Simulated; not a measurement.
# Te4Au2I2, r2SCAN: a self-consistent calculation at fixed positions

Program: an electronic-structure code (development build), plane waves with its own PAW datasets. The cell is strained, with displaced atoms. It was generated, and needn't be a real material.

## Input

Lengths are in Å, energies in eV and positions fractional. Keys for the starting density, mixing and convergence are left out.

```yaml
crystal:
  lattice:
    - [4.079575, 0.020332, 0.003435]
    - [0.063055, 12.627633, -0.036521]
    - [0.004016, -0.013765, 4.819916]
  atoms:
    - { symbol: Te, position: [0.493893, 0.080039, 0.198256] }
    - { symbol: Te, position: [0.502502, 0.42294, 0.191416] }
    - { symbol: Te, position: [0.506133, 0.920679, 0.815365] }
    - { symbol: Te, position: [0.508132, 0.587205, 0.802071] }
    - { symbol: Au, position: [0.991454, 0.009108, 0.519749] }
    - { symbol: Au, position: [0.002966, 0.499599, 0.514525] }
    - { symbol: I, position: [0.985546, 0.253999, 0.725545] }
    - { symbol: I, position: [0.998728, 0.751372, 0.25257] }
kpoints:
  mp_grid: { grid: [5, 2, 4], shift: [0.5, 0.0, 0.5] }
magnetization:
  spin_polarized: false
scf:
  occupations: { method: fermi_dirac }
  lower_state_search: "off"
hamiltonian:
  pseudopotentials: { kind: paw }
  xc: r2scan
basis:
  ecutwfc: 500
```

## Result

- Free energy: -69363.2830 eV per cell, -8670.4104 eV per atom (its zero depends on the PAW datasets)
- Energy extrapolated to zero smearing: -69363.2695 eV per cell
- Valence electrons: 136
- k-points at the start of the run: 20
- Spin: not polarised

Electrons near each atom are the smooth valence density's integral over a sphere (radii in Å: Te 1.40, Au 1.40, I 1.40). The spheres may overlap, only waves up to 11 Å⁻¹ are summed, and the values aren't ionic charges.

| Atom | Electrons |
|---|---|
| Te 1 | 14.04 |
| Te 2 | 14.00 |
| Te 3 | 14.03 |
| Te 4 | 14.02 |
| Au 5 | 17.90 |
| Au 6 | 17.90 |
| I 7 | 15.06 |
| I 8 | 15.06 |

Long-wave Fourier components of the smooth valence density, as its integral over the cell times exp(-iG·r), in electrons:

| h k l | d, Å | Re | Im |
|---|---|---|---|
| 0 1 0 | 12.627 | -0.06 | -0.31 |
| 0 2 0 | 6.314 | 32.7 | -1.80 |
| 0 0 1 | 4.820 | -15.6 | 2.95 |
| 0 1 -1 | 4.512 | -3.71 | 3.19 |
| 0 1 1 | 4.494 | 4.87 | 3.09 |
| 0 3 0 | 4.209 | 1.50 | -2.58 |
| 1 0 0 | 4.079 | 7.82 | 2.52 |
| 1 1 0 | 3.893 | 0.01 | -0.99 |
| 1 -1 0 | 3.871 | -0.85 | 1.68 |
| 0 2 -1 | 3.842 | -17.7 | 0.30 |
| 0 2 1 | 3.821 | -17.1 | 4.21 |
| 1 2 0 | 3.442 | -18.6 | -0.25 |
| 1 -2 0 | 3.411 | -17.9 | -0.38 |
| 0 3 -1 | 3.179 | 57.8 | -2.19 |

This state isn't known to be the ground state.
